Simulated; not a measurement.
# NCH4F, r2SCAN: a self-consistent calculation at fixed positions

Program: an electronic-structure code (development build), plane waves with its own PAW datasets. The system is an isolated atom, molecule or cluster in a periodic box.

## Input

Lengths are in Å, energies in eV and positions fractional. Keys for the starting density, mixing and convergence are left out.

```yaml
crystal:
  lattice:
    - [11.752206, 0.0, 0.0]
    - [0.0, 10.402936, 0.0]
    - [0.0, 0.0, 11.368815]
  atoms:
    - { symbol: "N", position: [0.455200551, 0.469879494, 0.436806064] }
    - { symbol: C, position: [0.516643738, 0.484129296, 0.551880385] }
    - { symbol: H, position: [0.486614236, 0.531788949, 0.383865527] }
    - { symbol: H, position: [0.371342718, 0.492054697, 0.459748335] }
    - { symbol: H, position: [0.489514736, 0.419506218, 0.616134473] }
    - { symbol: H, position: [0.507097292, 0.580493782, 0.578193647] }
    - { symbol: F, position: [0.628657282, 0.466050092, 0.523356592] }
kpoints:
  mp_grid: { grid: [1, 1, 1], shift: [0.0, 0.0, 0.0] }
magnetization:
  spin_polarized: false
scf:
  occupations: { method: fixed }
  lower_state_search: "off"
hamiltonian:
  pseudopotentials: { kind: paw }
  xc: r2scan
basis:
  ecutwfc: 500
```

## Result

- Free energy: -1509.8653 eV per cell, -215.6950 eV per atom (its zero depends on the PAW datasets)
- Valence electrons: 20
- k-points at the start of the run: 1
- Spin: not polarised

Electrons near each atom are the smooth valence density's integral over a sphere (radii in Å: N 1.02, C 1.06, H 0.66, F 0.96). The spheres may overlap, only waves up to 11 Å⁻¹ are summed, and the values aren't ionic charges.

| Atom | Electrons |
|---|---|
| N 1 | 5.48 |
| C 2 | 5.00 |
| H 3 | 1.09 |
| H 4 | 0.92 |
| H 5 | 0.96 |
| H 6 | 0.96 |
| F 7 | 6.86 |

Long-wave Fourier components of the smooth valence density, as its integral over the cell times exp(-iG·r), in electrons:

| h k l | d, Å | Re | Im |
|---|---|---|---|
| 1 0 0 | 11.752 | -16.8 | 3.37 |
| 0 0 1 | 11.369 | -18.2 | 0.47 |
| 0 1 0 | 10.403 | -18.8 | -2.77 |
| 1 0 1 | 8.171 | 13.5 | -3.68 |
| 1 0 -1 | 8.171 | 16.7 | -3.11 |
| 1 1 0 | 7.790 | 16.5 | -1.03 |
| 1 -1 0 | 7.790 | 15.0 | -5.41 |
| 0 1 1 | 7.675 | 17.1 | 2.16 |
| 0 1 -1 | 7.675 | 17.0 | 2.93 |
| 1 1 1 | 6.426 | -13.5 | 1.70 |
| 1 1 -1 | 6.426 | -16.5 | 0.81 |
| 1 -1 1 | 6.426 | -11.9 | 5.20 |
| 1 -1 -1 | 6.426 | -15.0 | 5.28 |
| 2 0 0 | 5.876 | 9.37 | -3.81 |

This state isn't known to be the ground state.
